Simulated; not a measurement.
# Ir3PrB2, PBE: a self-consistent calculation at fixed positions

Program: an electronic-structure code (development build), plane waves with its own PAW datasets. The cell matches entry 1510724 of the Crystallography Open Database, at 1.007 times its volume per atom.

## Input

Lengths are in Å, energies in eV and positions fractional. Keys for the starting density, mixing and convergence are left out.

```yaml
crystal:
  lattice:
    - [2.762052, 4.784012, 0.0]
    - [-2.762052, 4.784012, 0.0]
    - [0.0, 0.0, 3.110761]
  atoms:
    - { symbol: Ir, position: [0.5, 0.5, 0.5] }
    - { symbol: Ir, position: [0.5, 0.0, 0.5] }
    - { symbol: Ir, position: [0.0, 0.5, 0.5] }
    - { symbol: Pr, position: [0.0, 0.0, 0.0] }
    - { symbol: B, position: [0.3333, 0.3334, 0.0] }
    - { symbol: B, position: [0.6666, 0.6667, 0.0] }
kpoints:
  mp_grid: { grid: [4, 4, 6], shift: [0.0, 0.0, 0.5] }
magnetization:
  spin_polarized: false
scf:
  occupations: { method: fermi_dirac }
  lower_state_search: "off"
hamiltonian:
  pseudopotentials: { kind: paw }
  xc: pbe
basis:
  ecutwfc: 420
```

## Result

- Free energy: -43055.8932 eV per cell, -7175.9822 eV per atom (its zero depends on the PAW datasets)
- Energy extrapolated to zero smearing: -43055.6889 eV per cell
- Valence electrons: 70
- k-points at the start of the run: 21
- Spin: not polarised

Electrons near each atom are the smooth valence density's integral over a sphere (radii in Å: Ir 1.40, Pr 1.40, B 1.15). The spheres may overlap, only waves up to 11 Å⁻¹ are summed, and the values aren't ionic charges.

| Atom | Electrons |
|---|---|
| Ir 1 | 16.28 |
| Ir 2 | 16.28 |
| Ir 3 | 16.28 |
| Pr 4 | 10.54 |
| B 5 | 3.14 |
| B 6 | 3.14 |

Long-wave Fourier components of the smooth valence density, as the integral over the cell of the density times exp(-iG·r), in electrons:

| h k l | d, Å | Re | Im |
|---|---|---|---|
| 1 0 0 | 4.784 | -6.74 | 0.00 |
| 0 1 0 | 4.784 | -6.74 | 0.00 |
| 1 1 0 | 4.784 | -6.74 | 0.00 |
| 0 0 1 | 3.111 | -22.1 | 0.00 |
| 1 -1 0 | 2.762 | -2.05 | 0.00 |
| 2 1 0 | 2.762 | -2.05 | 0.00 |
| 1 2 0 | 2.762 | -2.05 | 0.00 |
| 0 1 1 | 2.608 | 11.8 | 0.00 |
| 0 1 -1 | 2.608 | 11.8 | 0.00 |
| 1 0 1 | 2.608 | 11.8 | 0.00 |
| 1 0 -1 | 2.608 | 11.8 | 0.00 |
| 1 1 1 | 2.608 | 11.8 | 0.00 |
| 1 1 -1 | 2.608 | 11.8 | 0.00 |
| 2 0 0 | 2.392 | 25.5 | 0.00 |

This state isn't known to be the ground state. Spin polarisation was switched off, and a magnetic state may lie much lower.
